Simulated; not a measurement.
# Nb2S2P, BLYP with spin-orbit coupling: a self-consistent calculation at fixed positions

Program: an electronic-structure code (development build), plane waves with its own PAW datasets. The cell is a known structure type with other elements put in, at an estimated volume. It was generated, and needn't be a real material.

## Input

Lengths are in Å, energies in eV and positions fractional. Keys for the starting density, mixing and convergence are left out.

```yaml
crystal:
  lattice:
    - [1.722929, 2.984192, 0.0]
    - [-1.722929, 2.984192, 0.0]
    - [0.0, -1.989462, 8.933896]
  atoms:
    - { symbol: Nb, position: [0.374, 0.374, 0.122], spin: 1, spin_axis: [0.0, -0.21736, 0.97609] }
    - { symbol: Nb, position: [0.626, 0.626, 0.878], spin: -1, spin_axis: [0.0, -0.21736, 0.97609] }
    - { symbol: S, position: [0.23, 0.23, 0.69] }
    - { symbol: S, position: [0.77, 0.77, 0.31] }
    - { symbol: P, position: [0.0, 0.0, 0.0] }
kpoints:
  mp_grid: { grid: [6, 6, 2], shift: [0.0, 0.0, 0.5] }
magnetization:
  noncollinear: true
  spin_orbit: true
scf:
  occupations: { method: cold, width: 0.0211 }
hamiltonian:
  pseudopotentials: { kind: paw_fr }
  xc: blyp
basis:
  ecutwfc: 420
```

## Result

- Free energy: -11706.9120 eV per cell, -2341.3824 eV per atom (its zero depends on the PAW datasets)
- Energy extrapolated to zero smearing: -11706.9117 eV per cell
- Valence electrons: 43
- k-points at the start of the run: 36
- Spin: spinor wavefunctions, with every site's spin moment under 0.01 μB

Electrons near each atom are the smooth valence density's integral over a sphere (radii in Å: Nb 1.40, S 1.32, P 1.39). The spheres may overlap, only waves up to 11 Å⁻¹ are summed, and the values aren't ionic charges.

| Atom | Electrons |
|---|---|
| Nb 1 | 11.92 |
| Nb 2 | 11.92 |
| S 3 | 5.28 |
| S 4 | 5.28 |
| P 5 | 6.29 |

Long-wave Fourier components of the smooth valence density, as its integral over the cell times exp(-iG·r), in electrons:

| h k l | d, Å | Re | Im |
|---|---|---|---|
| 0 0 1 | 8.934 | 17.5 | 0.00 |
| 0 0 2 | 4.467 | -1.99 | 0.00 |
| 0 0 3 | 2.978 | -2.33 | 0.00 |
| 0 1 0 | 2.966 | -6.98 | 0.00 |
| 1 0 0 | 2.966 | -6.98 | 0.00 |
| 1 1 -1 | 2.966 | -6.98 | 0.00 |
| 0 1 -1 | 2.913 | -3.27 | 0.00 |
| 1 0 -1 | 2.913 | -3.27 | 0.00 |
| 1 1 0 | 2.913 | -3.27 | 0.00 |
| 0 1 1 | 2.726 | -6.76 | 0.00 |
| 1 0 1 | 2.726 | -6.76 | 0.00 |
| 1 1 -2 | 2.726 | -6.76 | 0.00 |
| 0 1 -2 | 2.607 | 11.4 | 0.00 |
| 1 0 -2 | 2.607 | 11.4 | 0.00 |

This state isn't known to be the ground state.
